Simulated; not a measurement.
# CsCl6Bi, PBE: a self-consistent calculation at fixed positions

Program: an electronic-structure code (development build), plane waves with its own PAW datasets. The cell is a known structure type with other elements put in, then strained and with its atoms displaced. It was generated, and needn't be a real material.

## Input

Lengths are in Å, energies in eV and positions fractional. Keys for the starting density, mixing and convergence are left out.

```yaml
crystal:
  lattice:
    - [4.565093, 2.636701, 3.072185]
    - [-4.658971, 2.521066, 3.303126]
    - [-0.147082, -5.213369, 3.233797]
  atoms:
    - { symbol: Cs, position: [0.491508, 0.499612, 0.51056] }
    - { symbol: Cl, position: [0.70806, 0.775926, 0.084833] }
    - { symbol: Cl, position: [0.104123, 0.714297, 0.786533] }
    - { symbol: Cl, position: [0.759266, 0.105735, 0.706591] }
    - { symbol: Cl, position: [0.309677, 0.210418, 0.925842] }
    - { symbol: Cl, position: [0.889821, 0.293211, 0.219808] }
    - { symbol: Cl, position: [0.191662, 0.867524, 0.266306] }
    - { symbol: Bi, position: [0.992644, 0.986205, 0.013353] }
kpoints:
  mp_grid: { grid: [3, 3, 3], shift: [0.0, 0.0, 0.5] }
magnetization:
  spin_polarized: false
scf:
  occupations: { method: fermi_dirac }
  lower_state_search: "off"
hamiltonian:
  pseudopotentials: { kind: paw }
  xc: pbe
basis:
  ecutwfc: 420
```

## Result

- Free energy: -24548.0396 eV per cell, -3068.5049 eV per atom (its zero depends on the PAW datasets)
- Energy extrapolated to zero smearing: -24548.0395 eV per cell
- Valence electrons: 66
- k-points at the start of the run: 14
- Spin: not polarised

Electrons near each atom are the smooth valence density's integral over a sphere (radii in Å: Cs 1.40, Cl 1.28, Bi 1.40). The spheres may overlap, only waves up to 11 Å⁻¹ are summed, and the values aren't ionic charges.

| Atom | Electrons |
|---|---|
| Cs 1 | 6.69 |
| Cl 2 | 6.44 |
| Cl 3 | 6.30 |
| Cl 4 | 6.25 |
| Cl 5 | 6.27 |
| Cl 6 | 6.25 |
| Cl 7 | 6.54 |
| Bi 8 | 13.55 |

Long-wave Fourier components of the smooth valence density, as its integral over the cell times exp(-iG·r), in electrons:

| h k l | d, Å | Re | Im |
|---|---|---|---|
| 0 1 0 | 6.188 | 13.9 | 1.86 |
| 0 0 1 | 6.081 | 16.4 | -1.08 |
| 1 0 0 | 6.011 | 13.8 | 1.00 |
| 1 -1 0 | 4.607 | 11.4 | -1.76 |
| 1 0 -1 | 4.573 | 13.2 | 2.62 |
| 0 1 -1 | 4.477 | 13.7 | 1.87 |
| 0 1 1 | 4.210 | 16.7 | 1.11 |
| 1 1 0 | 4.067 | 16.7 | 3.60 |
| 1 0 1 | 4.028 | 14.4 | -2.94 |
| 1 -1 -1 | 3.766 | 11.4 | -0.97 |
| 1 1 -1 | 3.596 | 9.63 | 2.02 |
| 1 -1 1 | 3.585 | 10.7 | -3.20 |
| 1 1 1 | 3.200 | -13.5 | -0.79 |
| 0 2 0 | 3.094 | -1.51 | 1.30 |

This state isn't known to be the ground state.
